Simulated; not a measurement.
# Tb2Se4Li2, PBE +U: a self-consistent calculation at fixed positions

Program: an electronic-structure code (development build), plane waves with its own PAW datasets. The cell is a known structure type with other elements put in, at an estimated volume. It was generated, and needn't be a real material.

## Input

Lengths are in Å, energies in eV and positions fractional. Keys for the starting density, mixing and convergence are left out.

```yaml
crystal:
  lattice:
    - [0.0, 6.89415493, 0.0]
    - [3.98034229, 0.0, 0.0]
    - [0.0, -2.29804797, 6.6557508]
  atoms:
    - { symbol: Tb, position: [0.0, 0.0, 0.0] }
    - { symbol: Tb, position: [0.5, 0.5, 0.0] }
    - { symbol: Se, position: [0.25749, 0.0, 0.77247] }
    - { symbol: Se, position: [0.75749, 0.5, 0.77247] }
    - { symbol: Se, position: [0.24251, 0.5, 0.22753] }
    - { symbol: Se, position: [0.74251, 0.0, 0.22753] }
    - { symbol: Li, position: [0.0, 0.5, 0.5] }
    - { symbol: Li, position: [0.5, 0.0, 0.5] }
kpoints:
  mp_grid: { grid: [3, 5, 3], shift: [0.5, 0.0, 0.5] }
magnetization:
  spin_polarized: true
scf:
  occupations: { method: fermi_dirac }
hamiltonian:
  pseudopotentials: { kind: paw }
  xc: pbe
  hubbard:
    projectors: all-electron-ortho-atomic
    sites: [{ species: Tb, l: f, u: 5.97, j: 0.79 }]
basis:
  ecutwfc: 420
```

## Result

- Free energy: -42185.3081 eV per cell, -5273.1635 eV per atom (its zero depends on the PAW datasets)
- Energy extrapolated to zero smearing: -42185.3081 eV per cell
- Valence electrons: 108
- k-points at the start of the run: 23 (the crystal's symmetry wasn't imposed)
- Spin: collinear
- Total spin moment of the cell: about 0.0 μB

Electrons near each atom are the smooth valence density's integral over a sphere (radii in Å: Tb 1.40, Se 1.40, Li 1.40). The spheres may overlap, only waves up to 11 Å⁻¹ are summed, and the values aren't ionic charges. The spin moments are the program's own, from other spheres that don't overlap.

| Atom | Electrons | Spin moment, μB |
|---|---|---|
| Tb 1 | 16.84 | -5.96 |
| Tb 2 | 16.84 | 5.96 |
| Se 3 | 15.21 | -0.01 |
| Se 4 | 15.21 | 0.01 |
| Se 5 | 15.21 | 0.01 |
| Se 6 | 15.21 | -0.01 |
| Li 7 | 2.37 | 0.00 |
| Li 8 | 2.37 | 0.00 |

Long-wave Fourier components of the smooth valence density, as its integral over the cell times exp(-iG·r), in electrons:

| h k l | d, Å | Re | Im |
|---|---|---|---|
| 0 0 1 | 6.656 | 36.6 | 0.00 |
| 1 1 0 | 3.397 | 19.0 | 0.00 |
| 1 -1 0 | 3.397 | 19.0 | 0.00 |
| 2 0 -1 | 3.397 | 19.0 | 0.00 |
| 0 0 2 | 3.328 | -16.2 | 0.00 |
| 2 0 0 | 3.258 | -17.8 | 0.00 |
| 1 1 -1 | 3.258 | -17.8 | 0.00 |
| 1 -1 -1 | 3.258 | -17.8 | 0.00 |
| 1 1 1 | 2.837 | 66.8 | 0.00 |
| 1 -1 1 | 2.837 | 66.8 | 0.00 |
| 2 0 -2 | 2.837 | 66.8 | 0.00 |
| 2 0 1 | 2.609 | 7.76 | 0.00 |
| 1 1 -2 | 2.609 | 7.76 | 0.00 |
| 1 -1 -2 | 2.609 | 7.76 | 0.00 |

This state isn't known to be the ground state. An open f shell has many self-consistent states, and a run often ends in a higher one.
